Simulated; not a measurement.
# Fe4Ti4O12, PBE +U: a self-consistent calculation at fixed positions

Program: an electronic-structure code (development build), plane waves with its own PAW datasets. The cell matches entry 9000907 of the Crystallography Open Database, at 0.993 times its volume per atom.

## Input

Lengths are in Å, energies in eV and positions fractional. Keys for the starting density, mixing and convergence are left out.

```yaml
crystal:
  lattice:
    - [2.54756766, 1.47083629, 4.69770878]
    - [-5.09513532, 2.94167259, 9.39541757]
    - [0.0, -2.94168256, 4.69770878]
  atoms:
    - { symbol: Fe, position: [0.35605, 0.178025, 0.35605], spin: 4.0 }
    - { symbol: Fe, position: [0.35605, 0.678025, 0.35605], spin: -4.0 }
    - { symbol: Fe, position: [0.64395, 0.321975, 0.64395], spin: 4.0 }
    - { symbol: Fe, position: [0.64395, 0.821975, 0.64395], spin: -4.0 }
    - { symbol: Ti, position: [0.14676, 0.07338, 0.14676], spin: 1.0 }
    - { symbol: Ti, position: [0.14676, 0.57338, 0.14676], spin: -1.0 }
    - { symbol: Ti, position: [0.85324, 0.42662, 0.85324], spin: 1.0 }
    - { symbol: Ti, position: [0.85324, 0.92662, 0.85324], spin: -1.0 }
    - { symbol: O, position: [0.56275, 0.475575, 0.22047] }
    - { symbol: O, position: [0.56275, 0.975575, 0.22047] }
    - { symbol: O, position: [0.22047, 0.281375, 0.95115] }
    - { symbol: O, position: [0.22047, 0.781375, 0.95115] }
    - { symbol: O, position: [0.95115, 0.110235, 0.56275] }
    - { symbol: O, position: [0.95115, 0.610235, 0.56275] }
    - { symbol: O, position: [0.43725, 0.024425, 0.77953] }
    - { symbol: O, position: [0.43725, 0.524425, 0.77953] }
    - { symbol: O, position: [0.77953, 0.218625, 0.04885] }
    - { symbol: O, position: [0.77953, 0.718625, 0.04885] }
    - { symbol: O, position: [0.04885, 0.389765, 0.43725] }
    - { symbol: O, position: [0.04885, 0.889765, 0.43725] }
kpoints:
  mp_grid: { grid: [4, 2, 4], shift: [0.0, 0.0, 0.0] }
magnetization:
  spin_polarized: true
scf:
  occupations: { method: fermi_dirac, width: 0.0567 }
hamiltonian:
  pseudopotentials: { kind: paw }
  xc: pbe
  hubbard:
    projectors: all-electron-ortho-atomic
    sites:
      - { species: Fe, l: d, u_eff: 6.29 }
      - { species: Ti, l: d, u_eff: 2.49 }
basis:
  ecutwfc: 420
```

## Result

- Free energy: -34730.0015 eV per cell, -1736.5001 eV per atom (its zero depends on the PAW datasets)
- Energy extrapolated to zero smearing: -34730.0015 eV per cell
- Valence electrons: 184
- k-points at the start of the run: 20
- Spin: collinear
- Total spin moment of the cell: about 0.0 μB

Electrons near each atom are the smooth valence density's integral over a sphere (radii in Å: Fe 1.40, Ti 1.40, O 0.95). The spheres may overlap, only waves up to 11 Å⁻¹ are summed, and the values aren't ionic charges. The spin moments are the program's own, from other spheres that don't overlap.

| Atom | Electrons | Spin moment, μB |
|---|---|---|
| Fe 1 | 15.37 | 3.44 |
| Fe 2 | 15.37 | -3.44 |
| Fe 3 | 15.37 | 3.44 |
| Fe 4 | 15.37 | -3.44 |
| Ti 5 | 12.01 | 0.00 |
| Ti 6 | 12.01 | 0.00 |
| Ti 7 | 12.01 | 0.00 |
| Ti 8 | 12.01 | 0.00 |
| O 9 | 5.78 | 0.00 |
| O 10 | 5.78 | 0.00 |
| O 11 | 5.78 | 0.02 |
| O 12 | 5.78 | -0.02 |
| O 13 | 5.78 | 0.02 |
| O 14 | 5.78 | -0.02 |
| O 15 | 5.78 | 0.00 |
| O 16 | 5.78 | 0.00 |
| O 17 | 5.78 | 0.02 |
| O 18 | 5.78 | -0.02 |
| O 19 | 5.78 | 0.02 |
| O 20 | 5.78 | -0.02 |

Long-wave Fourier components of the smooth valence density, as its integral over the cell times exp(-iG·r), in electrons:

| h k l | d, Å | Re | Im |
|---|---|---|---|
| 1 2 1 | 4.698 | 8.28 | 0.00 |
| 0 0 1 | 4.211 | -6.47 | 0.00 |
| 0 2 0 | 4.211 | -6.40 | 0.00 |
| 1 0 0 | 4.211 | -6.42 | 0.00 |
| 0 2 1 | 3.740 | -27.1 | 0.00 |
| 1 0 1 | 3.740 | -27.1 | 0.00 |
| 1 2 0 | 3.740 | -27.0 | 0.00 |
| 1 2 2 | 2.753 | -56.6 | 0.00 |
| 1 4 1 | 2.753 | -56.4 | 0.00 |
| 2 2 1 | 2.753 | -56.2 | 0.00 |
| 0 2 -1 | 2.548 | 42.6 | 0.00 |
| 1 0 -1 | 2.548 | 42.8 | 0.00 |
| 1 -2 0 | 2.548 | 42.6 | 0.00 |
| 1 4 2 | 2.375 | 2.79 | 0.00 |

This state isn't known to be the ground state.
